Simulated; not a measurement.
# KIrO3, r2SCANh: a self-consistent calculation at fixed positions

Program: an electronic-structure code (development build), plane waves with its own PAW datasets. The cell is a known structure type with other elements put in, at an estimated volume. It was generated, and needn't be a real material.

## Input

Lengths are in Å, energies in eV and positions fractional. Keys for the starting density, mixing and convergence are left out.

```yaml
crystal:
  lattice:
    - [4.147276, 0.0, 0.0]
    - [0.0, 4.147276, 0.0]
    - [0.0, 0.0, 4.147276]
  atoms:
    - { symbol: K, position: [0.0, 0.0, 0.0] }
    - { symbol: Ir, position: [0.5, 0.5, 0.5], spin: 1.0 }
    - { symbol: O, position: [0.5, 0.5, 0.0] }
    - { symbol: O, position: [0.0, 0.5, 0.5] }
    - { symbol: O, position: [0.5, 0.0, 0.5] }
kpoints:
  mp_grid: { grid: [3, 3, 3], shift: [0, 0, 0] }
magnetization:
  spin_polarized: true
scf:
  occupations: { method: cold, width: 0.0982 }
hamiltonian:
  pseudopotentials: { kind: paw }
  xc: r2scanh
basis:
  ecutwfc: 500
```

## Result

The hybrid ran on the mesh above. Its free energy and density were then corrected to a 4×4×4 mesh, by adding the change that an r2SCAN run showed between the two meshes.

- Free energy: -15191.1218 eV per cell, -3038.2244 eV per atom (its zero depends on the PAW datasets)
- Valence electrons: 44
- Spin: collinear
- Total spin moment of the cell: about 2.5 μB

Electrons near each atom are the smooth valence density's integral over a sphere (radii in Å: K 1.40, Ir 1.40, O 0.95). The spheres may overlap, only waves up to 11 Å⁻¹ are summed, and the values aren't ionic charges. The spin moments are the program's own, from other spheres that don't overlap.

| Atom | Electrons | Spin moment, μB |
|---|---|---|
| K 1 | 7.85 | 0.00 |
| Ir 2 | 15.77 | 1.63 |
| O 3 | 5.60 | 0.39 |
| O 4 | 5.60 | 0.40 |
| O 5 | 5.60 | 0.40 |

Long-wave Fourier components of the smooth valence density, as its integral over the cell times exp(-iG·r), in electrons:

| h k l | d, Å | Re | Im |
|---|---|---|---|
| 0 0 1 | 4.147 | -11.0 | 0.00 |
| 0 1 0 | 4.147 | -11.0 | 0.00 |
| 1 0 0 | 4.147 | -11.0 | 0.00 |
| 0 1 1 | 2.933 | 9.96 | 0.00 |
| 0 1 -1 | 2.933 | 9.96 | 0.00 |
| 1 0 1 | 2.933 | 9.96 | 0.00 |
| 1 0 -1 | 2.933 | 9.96 | 0.00 |
| 1 1 0 | 2.933 | 9.95 | 0.00 |
| 1 -1 0 | 2.933 | 9.95 | 0.00 |
| 1 1 1 | 2.394 | 7.48 | 0.00 |
| 1 1 -1 | 2.394 | 7.48 | 0.00 |
| 1 -1 1 | 2.394 | 7.48 | 0.00 |
| 1 -1 -1 | 2.394 | 7.48 | 0.00 |
| 0 0 2 | 2.074 | 18.6 | 0.00 |

This state isn't known to be the ground state.
